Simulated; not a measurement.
# MgN2Be2, PBE: a self-consistent calculation at fixed positions

Program: an electronic-structure code (development build), plane waves with its own PAW datasets. The cell matches entry 1535035 of the Crystallography Open Database, at 0.991 times its volume per atom.

## Input

Lengths are in Å, energies in eV and positions fractional. Keys for the starting density, mixing and convergence are left out.

```yaml
crystal:
  lattice:
    - [1.472987, 2.551284, 0.0]
    - [-1.472987, 2.551284, 0.0]
    - [0.0, 0.0, 5.071945]
  atoms:
    - { symbol: Mg, position: [0.0, 0.0, 0.0] }
    - { symbol: "N", position: [0.33333, 0.33334, 0.2759] }
    - { symbol: "N", position: [0.66667, 0.66666, 0.7241] }
    - { symbol: Be, position: [0.33333, 0.33334, 0.622] }
    - { symbol: Be, position: [0.66667, 0.66666, 0.378] }
kpoints:
  mp_grid: { grid: [7, 7, 4], shift: [0.0, 0.0, 0.5] }
magnetization:
  spin_polarized: false
scf:
  occupations: { method: fermi_dirac }
  lower_state_search: "off"
hamiltonian:
  pseudopotentials: { kind: paw }
  xc: pbe
basis:
  ecutwfc: 420
```

## Result

- Free energy: -2882.4692 eV per cell, -576.4938 eV per atom (its zero depends on the PAW datasets)
- Energy extrapolated to zero smearing: -2882.4692 eV per cell
- Valence electrons: 24
- k-points at the start of the run: 24
- Spin: not polarised

Electrons near each atom are the smooth valence density's integral over a sphere (radii in Å: Mg 1.40, N 1.02, Be 1.31). The spheres may overlap, only waves up to 11 Å⁻¹ are summed, and the values aren't ionic charges.

| Atom | Electrons |
|---|---|
| Mg 1 | 9.67 |
| N 2 | 5.14 |
| N 3 | 5.14 |
| Be 4 | 3.64 |
| Be 5 | 3.64 |

Long-wave Fourier components of the smooth valence density, as the integral over the cell of the density times exp(-iG·r), in electrons:

| h k l | d, Å | Re | Im |
|---|---|---|---|
| 0 0 1 | 5.072 | 5.27 | 0.00 |
| 0 1 0 | 2.551 | 3.19 | 0.00 |
| 1 0 0 | 2.551 | 3.19 | 0.00 |
| 1 1 0 | 2.551 | 3.19 | 0.00 |
| 0 0 2 | 2.536 | 0.85 | 0.00 |
| 0 1 1 | 2.279 | 2.62 | 0.00 |
| 0 1 -1 | 2.279 | 11.0 | 0.00 |
| 1 0 1 | 2.279 | 2.62 | 0.00 |
| 1 0 -1 | 2.279 | 11.0 | 0.00 |
| 1 1 1 | 2.279 | 11.0 | 0.00 |
| 1 1 -1 | 2.279 | 2.62 | 0.00 |
| 0 1 2 | 1.799 | 7.81 | 0.00 |
| 0 1 -2 | 1.799 | 6.06 | 0.00 |
| 1 0 2 | 1.799 | 7.81 | 0.00 |

This state isn't known to be the ground state.
